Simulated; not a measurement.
# NaI4As3, a composed functional: a self-consistent calculation at fixed positions

Program: an electronic-structure code (development build), plane waves with its own PAW datasets. The cell is a known structure type with other elements put in, then strained and with its atoms displaced. It was generated, and needn't be a real material.

## Input

Lengths are in Å, energies in eV and positions fractional. Keys for the starting density, mixing and convergence are left out.

```yaml
crystal:
  lattice:
    - [2.38212, 4.416865, -0.107616]
    - [-2.434136, 4.446896, -0.115105]
    - [0.036211, -3.27867, 12.976496]
  atoms:
    - { symbol: Na, position: [0.482038, 0.49348, 0.499837] }
    - { symbol: I, position: [0.098305, 0.072469, 0.284197] }
    - { symbol: I, position: [0.937302, 0.893134, 0.710905] }
    - { symbol: I, position: [0.295721, 0.302579, 0.887921] }
    - { symbol: I, position: [0.701471, 0.717649, 0.105045] }
    - { symbol: As, position: [0.235215, 0.184053, 0.666031] }
    - { symbol: As, position: [0.734922, 0.793008, 0.331862] }
    - { symbol: As, position: [0.012013, 0.993923, 0.999861] }
kpoints:
  mp_grid: { grid: [4, 4, 2], shift: [0.0, 0.0, 0.5] }
magnetization:
  spin_polarized: false
scf:
  occupations: { method: fermi_dirac }
  lower_state_search: "off"
hamiltonian:
  pseudopotentials: { kind: paw }
  xc: { exchange: r2scan, correlation: pbesol }
basis:
  ecutwfc: 500
```

## Result

- Free energy: -46247.3477 eV per cell, -5780.9185 eV per atom (its zero depends on the PAW datasets)
- Energy extrapolated to zero smearing: -46247.2311 eV per cell
- Valence electrons: 122
- k-points at the start of the run: 16
- Spin: not polarised

Electrons near each atom are the smooth valence density's integral over a sphere (radii in Å: Na 1.40, I 1.40, As 1.40). The spheres may overlap, only waves up to 11 Å⁻¹ are summed, and the values aren't ionic charges.

| Atom | Electrons |
|---|---|
| Na 1 | 8.10 |
| I 2 | 15.06 |
| I 3 | 15.04 |
| I 4 | 15.02 |
| I 5 | 15.02 |
| As 6 | 13.76 |
| As 7 | 13.78 |
| As 8 | 13.51 |

Long-wave Fourier components of the smooth valence density, as its integral over the cell times exp(-iG·r), in electrons:

| h k l | d, Å | Re | Im |
|---|---|---|---|
| 0 0 1 | 12.890 | 9.35 | 0.36 |
| 0 0 2 | 6.445 | -12.6 | -0.69 |
| 1 1 -1 | 4.424 | 20.1 | -0.65 |
| 0 0 3 | 4.297 | 33.2 | 0.46 |
| 1 1 0 | 4.269 | -12.4 | -2.00 |
| 0 1 0 | 4.215 | 27.3 | 3.52 |
| 0 1 -1 | 4.176 | -16.5 | 1.74 |
| 1 0 0 | 4.175 | 19.1 | -4.17 |
| 1 0 -1 | 4.132 | -15.6 | -2.55 |
| 1 1 -2 | 4.104 | 24.9 | 3.24 |
| 0 1 1 | 3.855 | 26.0 | -0.65 |
| 1 0 1 | 3.829 | 31.2 | 3.76 |
| 0 1 -2 | 3.768 | -28.6 | 1.72 |
| 1 1 1 | 3.762 | -25.2 | 2.04 |

This state isn't known to be the ground state.
